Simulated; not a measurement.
# Ba2O6MnW, LDA +U: a self-consistent calculation at fixed positions

Program: an electronic-structure code (development build), plane waves with its own PAW datasets. The cell is a slab in vacuum. It was generated, and needn't be a real material.

## Input

Lengths are in Å, energies in eV and positions fractional. Keys for the starting density, mixing and convergence are left out.

```yaml
crystal:
  lattice:
    - [5.627814, 0.0, 0.0]
    - [2.793289, -4.915569, 0.0]
    - [0.0, 0.0, 20.62494182]
  atoms:
    - { symbol: Ba, position: [0.29206, 0.289622, 0.41397287] }
    - { symbol: Ba, position: [0.964151, 0.959521, 0.52719811] }
    - { symbol: O, position: [0.291119, 0.788492, 0.41509244] }
    - { symbol: O, position: [0.796962, 0.29784, 0.41212238] }
    - { symbol: O, position: [0.963224, 0.450557, 0.52904604] }
    - { symbol: O, position: [0.467441, 0.953414, 0.52877666] }
    - { symbol: O, position: [0.466821, 0.45508, 0.52707715] }
    - { symbol: O, position: [0.788568, 0.786227, 0.41291422] }
    - { symbol: Mn, position: [0.300573, 0.288213, 0.58787763], spin: -4.0 }
    - { symbol: W, position: [0.623481, 0.623673, 0.47137434], spin: -0.05 }
kpoints:
  mp_grid: { grid: [4, 4, 1], shift: [0.5, 0.5, 0.0] }
magnetization:
  spin_polarized: true
scf:
  occupations: { method: fermi_dirac }
  lower_state_search: "off"
hamiltonian:
  pseudopotentials: { kind: paw }
  xc: lda
  hubbard:
    projectors: all-electron-ortho-atomic
    sites:
      - { species: Mn, l: d, u_eff: 2.33 }
      - { species: W, l: d, u_eff: 3.21 }
efield:
  axis: 3
  dipole_correction: true
basis:
  ecutwfc: 420
```

## Result

- Free energy: -28861.0505 eV per cell, -2886.1050 eV per atom (its zero depends on the PAW datasets)
- Valence electrons: 85
- Spin: collinear
- Total spin moment of the cell: about -5.1 μB

Electrons near each atom are the smooth valence density's integral over a sphere (radii in Å: Ba 1.40, O 0.95, Mn 1.40, W 1.40). The spheres may overlap, only waves up to 11 Å⁻¹ are summed, and the values aren't ionic charges. The spin moments are the program's own, from other spheres that don't overlap.

| Atom | Electrons | Spin moment, μB |
|---|---|---|
| Ba 1 | 7.36 | 0.00 |
| Ba 2 | 7.39 | -0.01 |
| O 3 | 5.55 | 0.01 |
| O 4 | 5.54 | 0.03 |
| O 5 | 5.65 | -0.05 |
| O 6 | 5.67 | -0.05 |
| O 7 | 5.69 | -0.04 |
| O 8 | 5.54 | 0.03 |
| Mn 9 | 14.15 | -3.88 |
| W 10 | 12.89 | -0.02 |

Long-wave Fourier components of the smooth valence density, as the integral over the cell of the density times exp(-iG·r), in electrons:

| h k l | d, Å | Re | Im |
|---|---|---|---|
| 0 0 1 | 20.625 | -77.1 | -4.25 |
| 0 0 2 | 10.312 | 56.3 | 6.34 |
| 0 0 3 | 6.875 | -29.5 | -5.06 |
| 0 0 4 | 5.156 | 4.96 | 0.76 |
| 0 1 0 | 4.916 | -10.2 | -5.57 |
| 1 0 0 | 4.893 | -10.7 | -4.96 |
| 1 1 0 | 4.875 | -10.5 | -3.88 |
| 0 1 1 | 4.782 | 16.8 | 3.88 |
| 0 1 -1 | 4.782 | 2.07 | 3.66 |
| 1 0 1 | 4.761 | 17.2 | 2.62 |
| 1 0 -1 | 4.761 | 2.70 | 3.99 |
| 1 1 1 | 4.745 | 3.49 | -0.60 |
| 1 1 -1 | 4.745 | 14.1 | 9.80 |
| 0 1 2 | 4.437 | -20.4 | 0.46 |

This state isn't known to be the ground state.
